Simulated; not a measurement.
# Mg2Sb2Ba, a composed functional: a self-consistent calculation at fixed positions

Program: an electronic-structure code (development build), plane waves with its own PAW datasets. The cell is strained, with displaced atoms. It was generated, and needn't be a real material.

## Input

Lengths are in Å, energies in eV and positions fractional. Keys for the starting density, mixing and convergence are left out.

```yaml
crystal:
  lattice:
    - [2.444884, 4.214257, -0.016926]
    - [-2.438247, 4.210425, 0.015166]
    - [-0.054495, -0.001726, 8.229238]
  atoms:
    - { symbol: Mg, position: [0.440338, 0.311019, 0.643106] }
    - { symbol: Mg, position: [0.626537, 0.591012, 0.351514] }
    - { symbol: Sb, position: [0.393705, 0.32881, 0.286689] }
    - { symbol: Sb, position: [0.566469, 0.693038, 0.703164] }
    - { symbol: Ba, position: [0.996934, 0.002645, 0.990643] }
kpoints:
  mp_grid: { grid: [3, 3, 1], shift: [0, 0, 0] }
magnetization:
  spin_polarized: false
scf:
  occupations: { method: fermi_dirac }
hamiltonian:
  pseudopotentials: { kind: paw }
  xc: { exchange: pbesol, correlation: pbesol, exx: { coeff: 0.162 } }
basis:
  ecutwfc: 420
```

## Result

The hybrid ran on the mesh above. Its free energy and density were then corrected to a 4×4×3 mesh, by adding the change that a PBEsol run showed between the two meshes.

- Free energy: -22559.1125 eV per cell, -4511.8225 eV per atom (its zero depends on the PAW datasets)
- Valence electrons: 60
- k-points at the start of the run: 5
- Spin: not polarised

Electrons near each atom are the smooth valence density's integral over a sphere (radii in Å: Mg 1.40, Sb 1.40, Ba 1.40). The spheres may overlap, only waves up to 11 Å⁻¹ are summed, and the values aren't ionic charges.

| Atom | Electrons |
|---|---|
| Mg 1 | 9.14 |
| Mg 2 | 9.25 |
| Sb 3 | 13.39 |
| Sb 4 | 13.36 |
| Ba 5 | 7.32 |

Long-wave Fourier components of the smooth valence density, as its integral over the cell times exp(-iG·r), in electrons:

| h k l | d, Å | Re | Im |
|---|---|---|---|
| 0 0 1 | 8.229 | -10.3 | 0.05 |
| 1 0 0 | 4.227 | -26.9 | 0.45 |
| 0 1 0 | 4.222 | -13.7 | -2.52 |
| 1 1 0 | 4.212 | 4.70 | 0.05 |
| 0 0 2 | 4.114 | -18.2 | -0.75 |
| 1 0 -1 | 3.778 | 21.1 | 0.99 |
| 0 1 1 | 3.773 | 3.01 | 5.70 |
| 1 1 -1 | 3.750 | -3.92 | 0.15 |
| 1 1 1 | 3.749 | 12.6 | 0.59 |
| 1 0 1 | 3.743 | 13.2 | -3.30 |
| 0 1 -1 | 3.739 | 22.2 | -3.42 |
| 1 0 -2 | 2.966 | 22.1 | -2.35 |
| 0 1 2 | 2.963 | 10.0 | -2.46 |
| 1 1 -2 | 2.944 | -0.08 | -1.36 |

This state isn't known to be the ground state.
